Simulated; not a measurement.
# Co2Au8, a composed functional: a self-consistent calculation at fixed positions

Program: an electronic-structure code (development build), plane waves with its own PAW datasets. The cell is a known structure type with other elements put in, at an estimated volume. It was generated, and needn't be a real material.

## Input

Lengths are in Å, energies in eV and positions fractional. Keys for the starting density, mixing and convergence are left out.

```yaml
crystal:
  lattice:
    - [6.063428, 0.0, 0.0]
    - [0.0, 7.016259, 0.0]
    - [0.0, 0.0, 3.9717]
  atoms:
    - { symbol: Co, position: [0.0, 0.0, 0.0] }
    - { symbol: Co, position: [0.5, 0.5, 0.5] }
    - { symbol: Au, position: [0.2487, 0.3123, 0.0] }
    - { symbol: Au, position: [0.7513, 0.6877, 0.0] }
    - { symbol: Au, position: [0.7487, 0.1877, 0.5] }
    - { symbol: Au, position: [0.2513, 0.8123, 0.5] }
    - { symbol: Au, position: [0.3411, 0.1263, 0.5] }
    - { symbol: Au, position: [0.6589, 0.8737, 0.5] }
    - { symbol: Au, position: [0.8411, 0.3737, 0.0] }
    - { symbol: Au, position: [0.1589, 0.6263, 0.0] }
kpoints:
  mp_grid: { grid: [2, 2, 3], shift: [0, 0, 0] }
magnetization:
  spin_polarized: false
scf:
  occupations: { method: fermi_dirac }
hamiltonian:
  pseudopotentials: { kind: paw }
  xc:
    exchange: pbe
    correlation: pbe
    exx: { coeff: 0.295, omega: 0.19 }
basis:
  ecutwfc: 420
```

## Result

The hybrid ran on the mesh above. Its free energy and density were then corrected to a 3×3×5 mesh, by adding the change that a PBE run showed between the two meshes.

- Free energy: -115453.9355 eV per cell, -11545.3935 eV per atom (its zero depends on the PAW datasets)
- Valence electrons: 186
- k-points at the start of the run: 8
- Spin: not polarised

Electrons near each atom are the smooth valence density's integral over a sphere (radii in Å: Co 1.39, Au 1.40). The spheres may overlap, only waves up to 11 Å⁻¹ are summed, and the values aren't ionic charges.

| Atom | Electrons |
|---|---|
| Co 1 | 16.33 |
| Co 2 | 16.33 |
| Au 3 | 18.47 |
| Au 4 | 18.47 |
| Au 5 | 18.47 |
| Au 6 | 18.47 |
| Au 7 | 18.51 |
| Au 8 | 18.51 |
| Au 9 | 18.51 |
| Au 10 | 18.51 |

Long-wave Fourier components of the smooth valence density, as its integral over the cell times exp(-iG·r), in electrons:

| h k l | d, Å | Re | Im |
|---|---|---|---|
| 1 1 0 | 4.588 | 6.10 | 0.00 |
| 1 -1 0 | 4.588 | 6.10 | 0.00 |
| 0 2 0 | 3.508 | -11.4 | 0.00 |
| 0 1 1 | 3.456 | -29.8 | 0.00 |
| 0 1 -1 | 3.456 | -29.8 | 0.00 |
| 1 0 1 | 3.322 | 54.4 | 0.00 |
| 1 0 -1 | 3.322 | 54.4 | 0.00 |
| 1 2 0 | 3.037 | -6.39 | 0.00 |
| 1 -2 0 | 3.037 | 6.39 | 0.00 |
| 2 0 0 | 3.032 | -41.4 | 0.00 |
| 1 1 1 | 3.003 | -15.2 | 0.00 |
| 1 1 -1 | 3.003 | -15.2 | 0.00 |
| 1 -1 1 | 3.003 | 15.2 | 0.00 |
| 1 -1 -1 | 3.003 | 15.2 | 0.00 |

This state isn't known to be the ground state.
